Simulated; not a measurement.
# B8Mg2Na4Si2, PBE: a self-consistent calculation at fixed positions

Program: an electronic-structure code (development build), plane waves with its own PAW datasets. The cell is a known structure type with other elements put in, at an estimated volume. It was generated, and needn't be a real material.

## Input

Lengths are in Å, energies in eV and positions fractional. Keys for the starting density, mixing and convergence are left out.

```yaml
crystal:
  lattice:
    - [6.947467, 0.0, 0.0]
    - [0.0, 5.431206, 0.0]
    - [0.002724, 0.0, 5.209363]
  atoms:
    - { symbol: B, position: [0.71678, 0.60026, 0.43548] }
    - { symbol: B, position: [0.21678, 0.39974, 0.93548] }
    - { symbol: B, position: [0.27791, 0.71452, 0.31204] }
    - { symbol: B, position: [0.77791, 0.28548, 0.81204] }
    - { symbol: Mg, position: [0.0, 0.18612, 0.0] }
    - { symbol: Mg, position: [0.5, 0.81388, 0.5] }
    - { symbol: B, position: [0.93827, 0.21182, 0.36245] }
    - { symbol: B, position: [0.43827, 0.78818, 0.86245] }
    - { symbol: B, position: [0.55832, 0.15553, 0.42645] }
    - { symbol: B, position: [0.05832, 0.84447, 0.92645] }
    - { symbol: Na, position: [0.49469, 0.18565, 0.98922] }
    - { symbol: Na, position: [0.99469, 0.81435, 0.48922] }
    - { symbol: Na, position: [0.7499, 0.6718, 0.98468] }
    - { symbol: Na, position: [0.2499, 0.3282, 0.48468] }
    - { symbol: Si, position: [0.24768, 0.68748, 0.00561] }
    - { symbol: Si, position: [0.74768, 0.31252, 0.50561] }
kpoints:
  mp_grid: { grid: [3, 4, 4], shift: [0.0, 0.0, 0.0] }
magnetization:
  spin_polarized: false
scf:
  occupations: { method: tetrahedron }
  lower_state_search: "off"
hamiltonian:
  pseudopotentials: { kind: paw }
  xc: pbe
basis:
  ecutwfc: 420
```

## Result

- Free energy: -12271.2152 eV per cell, -766.9510 eV per atom (its zero depends on the PAW datasets)
- Valence electrons: 88
- k-points at the start of the run: 21
- Spin: not polarised

Electrons near each atom are the smooth valence density's integral over a sphere (radii in Å: B 1.15, Mg 1.40, Na 1.40, Si 1.40). The spheres may overlap, only waves up to 11 Å⁻¹ are summed, and the values aren't ionic charges.

| Atom | Electrons |
|---|---|
| B 1 | 3.02 |
| B 2 | 3.02 |
| B 3 | 3.03 |
| B 4 | 3.03 |
| Mg 5 | 10.22 |
| Mg 6 | 10.22 |
| B 7 | 3.00 |
| B 8 | 3.00 |
| B 9 | 3.00 |
| B 10 | 3.00 |
| Na 11 | 8.71 |
| Na 12 | 8.71 |
| Na 13 | 8.65 |
| Na 14 | 8.65 |
| Si 15 | 5.91 |
| Si 16 | 5.91 |

Long-wave Fourier components of the smooth valence density, as its integral over the cell times exp(-iG·r), in electrons:

| h k l | d, Å | Re | Im |
|---|---|---|---|
| 0 1 0 | 5.431 | 2.39 | 0.00 |
| 1 1 0 | 4.279 | -5.26 | -3.03 |
| 1 -1 0 | 4.279 | 5.26 | 3.03 |
| 1 0 1 | 4.169 | 1.66 | 4.36 |
| 1 0 -1 | 4.167 | 5.42 | 6.77 |
| 0 1 1 | 3.760 | -0.12 | -9.92 |
| 0 1 -1 | 3.760 | 0.12 | -9.92 |
| 2 0 0 | 3.474 | 10.4 | 0.73 |
| 1 1 1 | 3.307 | 1.77 | -4.72 |
| 1 -1 1 | 3.307 | 1.77 | -4.72 |
| 1 1 -1 | 3.306 | 0.05 | -3.72 |
| 1 -1 -1 | 3.306 | 0.05 | -3.72 |
| 2 1 0 | 2.926 | 22.0 | 0.50 |
| 2 -1 0 | 2.926 | 22.0 | 0.50 |

This state isn't known to be the ground state.
